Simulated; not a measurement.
# Ba3Bi3Na3, PBEsol: a self-consistent calculation at fixed positions

Program: an electronic-structure code (development build), plane waves with its own PAW datasets. The cell is strained, with displaced atoms. It was generated, and needn't be a real material.

## Input

Lengths are in Å, energies in eV and positions fractional. Keys for the starting density, mixing and convergence are left out.

```yaml
crystal:
  lattice:
    - [4.239692, 7.486648, -0.009174]
    - [-4.32722, 7.537182, 0.014621]
    - [-0.014101, 0.001864, 5.038249]
  atoms:
    - { symbol: Ba, position: [0.42909, 0.553971, 0.972349] }
    - { symbol: Ba, position: [0.564005, 0.002096, 0.991879] }
    - { symbol: Ba, position: [0.021869, 0.414289, 0.957893] }
    - { symbol: Bi, position: [0.042345, 0.969816, 0.971028] }
    - { symbol: Na, position: [0.235974, 0.987247, 0.490896] }
    - { symbol: Na, position: [0.005949, 0.752804, 0.491217] }
    - { symbol: Na, position: [0.764342, 0.230907, 0.541169] }
    - { symbol: Bi, position: [0.626021, 0.687138, 0.479011] }
    - { symbol: Bi, position: [0.32532, 0.341201, 0.478674] }
kpoints:
  mp_grid: { grid: [3, 3, 4], shift: [0.5, 0.5, 0.0] }
magnetization:
  spin_polarized: false
scf:
  occupations: { method: gaussian, width: 0.0124 }
  lower_state_search: "off"
hamiltonian:
  pseudopotentials: { kind: paw }
  xc: pbesol
basis:
  ecutwfc: 420
```

## Result

- Free energy: -58748.0489 eV per cell, -6527.5610 eV per atom (its zero depends on the PAW datasets)
- Energy extrapolated to zero smearing: -58748.0489 eV per cell
- Valence electrons: 102
- k-points at the start of the run: 19
- Spin: not polarised

Electrons near each atom are the smooth valence density's integral over a sphere (radii in Å: Ba 1.40, Bi 1.40, Na 1.40). The spheres may overlap, only waves up to 11 Å⁻¹ are summed, and the values aren't ionic charges.

| Atom | Electrons |
|---|---|
| Ba 1 | 7.38 |
| Ba 2 | 7.35 |
| Ba 3 | 7.35 |
| Bi 4 | 12.95 |
| Na 5 | 8.35 |
| Na 6 | 8.28 |
| Na 7 | 8.26 |
| Bi 8 | 12.96 |
| Bi 9 | 13.01 |

Long-wave Fourier components of the smooth valence density, as the integral over the cell of the density times exp(-iG·r), in electrons:

| h k l | d, Å | Re | Im |
|---|---|---|---|
| 1 1 0 | 7.511 | 4.91 | -0.52 |
| 0 1 0 | 7.479 | 3.73 | 2.89 |
| 1 0 0 | 7.404 | 0.48 | -7.70 |
| 0 0 1 | 5.038 | -16.1 | 3.24 |
| 1 2 0 | 4.345 | 21.0 | -5.27 |
| 2 1 0 | 4.301 | 18.8 | 5.52 |
| 1 -1 0 | 4.283 | 17.7 | -3.49 |
| 0 1 1 | 4.189 | 10.0 | 0.42 |
| 1 1 1 | 4.186 | 6.91 | 4.56 |
| 1 1 -1 | 4.183 | 6.18 | -4.17 |
| 1 0 -1 | 4.174 | 10.5 | -4.76 |
| 0 1 -1 | 4.169 | 5.05 | -1.93 |
| 1 0 1 | 4.157 | 7.31 | 2.27 |
| 2 2 0 | 3.756 | 2.44 | -3.25 |

This state isn't known to be the ground state.
